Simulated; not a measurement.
# Ta6Al2C4, r2SCAN: a self-consistent calculation at fixed positions

Program: an electronic-structure code (development build), plane waves with its own PAW datasets. The cell is a slab in vacuum. It was generated, and needn't be a real material.

## Input

Lengths are in Å, energies in eV and positions fractional. Keys for the starting density, mixing and convergence are left out.

```yaml
crystal:
  lattice:
    - [19.696271, 0.0, 0.0]
    - [0.256025, -3.124011, 0.0]
    - [0.0, 0.0, 10.321583]
  atoms:
    - { symbol: Ta, position: [0.120058, 0.901857, 0.234737] }
    - { symbol: Ta, position: [0.633061, 0.625051, 0.023109] }
    - { symbol: Ta, position: [0.36267, 0.253838, 0.038835] }
    - { symbol: Ta, position: [0.859877, 0.514593, 0.079134] }
    - { symbol: Ta, position: [0.489861, 0.701101, 0.157188] }
    - { symbol: Ta, position: [0.999856, 0.952122, 0.031466] }
    - { symbol: Al, position: [0.733915, 0.600576, 0.224985] }
    - { symbol: Al, position: [0.245657, 0.814349, 0.092565] }
    - { symbol: C, position: [0.058541, 0.393764, 0.128276] }
    - { symbol: C, position: [0.563771, 0.164754, 0.095392] }
    - { symbol: C, position: [0.415061, 0.236259, 0.228824] }
    - { symbol: C, position: [0.917525, 0.991639, 0.186195] }
kpoints:
  mp_grid: { grid: [1, 6, 1], shift: [0.0, 0.0, 0.0] }
magnetization:
  spin_polarized: false
scf:
  occupations: { method: fermi_dirac }
  lower_state_search: "off"
hamiltonian:
  pseudopotentials: { kind: paw }
  xc: r2scan
basis:
  ecutwfc: 500
```

## Result

- Free energy: -61732.3362 eV per cell, -5144.3613 eV per atom (its zero depends on the PAW datasets)
- Energy extrapolated to zero smearing: -61732.1317 eV per cell
- Valence electrons: 100
- k-points at the start of the run: 4
- Spin: not polarised

Electrons near each atom are the smooth valence density's integral over a sphere (radii in Å: Ta 1.40, Al 1.40, C 1.06). The spheres may overlap, only waves up to 11 Å⁻¹ are summed, and the values aren't ionic charges.

| Atom | Electrons |
|---|---|
| Ta 1 | 10.93 |
| Ta 2 | 10.97 |
| Ta 3 | 10.92 |
| Ta 4 | 10.97 |
| Ta 5 | 11.08 |
| Ta 6 | 11.06 |
| Al 7 | 1.73 |
| Al 8 | 1.86 |
| C 9 | 3.76 |
| C 10 | 3.78 |
| C 11 | 3.51 |
| C 12 | 3.52 |

Long-wave Fourier components of the smooth valence density, as the integral over the cell of the density times exp(-iG·r), in electrons:

| h k l | d, Å | Re | Im |
|---|---|---|---|
| 1 0 0 | 19.631 | 0.45 | 0.13 |
| 0 0 1 | 10.322 | 64.5 | -51.5 |
| 2 0 0 | 9.815 | 23.7 | 2.18 |
| 1 0 1 | 9.136 | -6.89 | 4.01 |
| 1 0 -1 | 9.136 | 2.20 | 7.63 |
| 2 0 1 | 7.113 | 14.1 | -7.50 |
| 2 0 -1 | 7.113 | 16.5 | 20.7 |
| 3 0 0 | 6.543 | 2.78 | -4.08 |
| 3 0 1 | 5.527 | 3.59 | 18.5 |
| 3 0 -1 | 5.527 | 21.6 | -6.52 |
| 0 0 2 | 5.161 | 13.8 | -43.4 |
| 1 0 2 | 4.991 | -0.39 | 12.0 |
| 1 0 -2 | 4.991 | -5.93 | 8.24 |
| 4 0 0 | 4.908 | -18.5 | -3.28 |

This state isn't known to be the ground state.
